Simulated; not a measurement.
# Tb2Ni2Ga4, a composed functional: a self-consistent calculation at fixed positions

Program: an electronic-structure code (development build), plane waves with its own PAW datasets. The cell is a known structure type with other elements put in, at an estimated volume. It was generated, and needn't be a real material.

## Input

Lengths are in Å, energies in eV and positions fractional. Keys for the starting density, mixing and convergence are left out.

```yaml
crystal:
  lattice:
    - [3.85478118, 0.0, 0.0]
    - [0.0, 3.85478118, 0.0]
    - [0.0, 0.0, 8.95514836]
  atoms:
    - { symbol: Tb, position: [0.25, 0.25, 0.7448] }
    - { symbol: Tb, position: [0.75, 0.75, 0.2552] }
    - { symbol: Ni, position: [0.75, 0.25, 0.0] }
    - { symbol: Ni, position: [0.25, 0.75, 0.0] }
    - { symbol: Ga, position: [0.75, 0.25, 0.5] }
    - { symbol: Ga, position: [0.25, 0.75, 0.5] }
    - { symbol: Ga, position: [0.25, 0.25, 0.1645] }
    - { symbol: Ga, position: [0.75, 0.75, 0.8355] }
kpoints:
  mp_grid: { grid: [5, 5, 2], shift: [0.0, 0.0, 0.0] }
magnetization:
  spin_polarized: false
scf:
  occupations: { method: fermi_dirac }
hamiltonian:
  pseudopotentials: { kind: paw }
  xc: { exchange: r2scan, correlation: pbe }
basis:
  ecutwfc: 500
```

## Result

- Free energy: -46750.0774 eV per cell, -5843.7597 eV per atom (its zero depends on the PAW datasets)
- Energy extrapolated to zero smearing: -46749.9230 eV per cell
- Valence electrons: 126
- k-points at the start of the run: 26 (the crystal's symmetry wasn't imposed)
- Spin: not polarised

Electrons near each atom are the smooth valence density's integral over a sphere (radii in Å: Tb 1.40, Ni 1.38, Ga 1.40). The spheres may overlap, only waves up to 11 Å⁻¹ are summed, and the values aren't ionic charges.

| Atom | Electrons |
|---|---|
| Tb 1 | 16.94 |
| Tb 2 | 16.94 |
| Ni 3 | 17.82 |
| Ni 4 | 17.82 |
| Ga 5 | 12.09 |
| Ga 6 | 12.09 |
| Ga 7 | 12.36 |
| Ga 8 | 12.36 |

Long-wave Fourier components of the smooth valence density, as its integral over the cell times exp(-iG·r), in electrons:

| h k l | d, Å | Re | Im |
|---|---|---|---|
| 0 0 1 | 8.955 | 21.5 | 0.00 |
| 0 0 2 | 4.478 | 13.3 | 0.00 |
| 0 1 1 | 3.541 | 8.90 | 0.00 |
| 0 1 -1 | 3.541 | -8.90 | 0.00 |
| 1 0 1 | 3.541 | 8.90 | 0.00 |
| 1 0 -1 | 3.541 | -8.90 | 0.00 |
| 0 0 3 | 2.985 | -6.93 | 0.00 |
| 0 1 2 | 2.921 | -17.2 | 0.00 |
| 0 1 -2 | 2.921 | 17.2 | 0.00 |
| 1 0 2 | 2.921 | -17.2 | 0.00 |
| 1 0 -2 | 2.921 | 17.2 | 0.00 |
| 1 1 0 | 2.726 | 4.68 | 0.00 |
| 1 -1 0 | 2.726 | -4.71 | 0.00 |
| 1 1 1 | 2.608 | 0.77 | 0.00 |

This state isn't known to be the ground state.
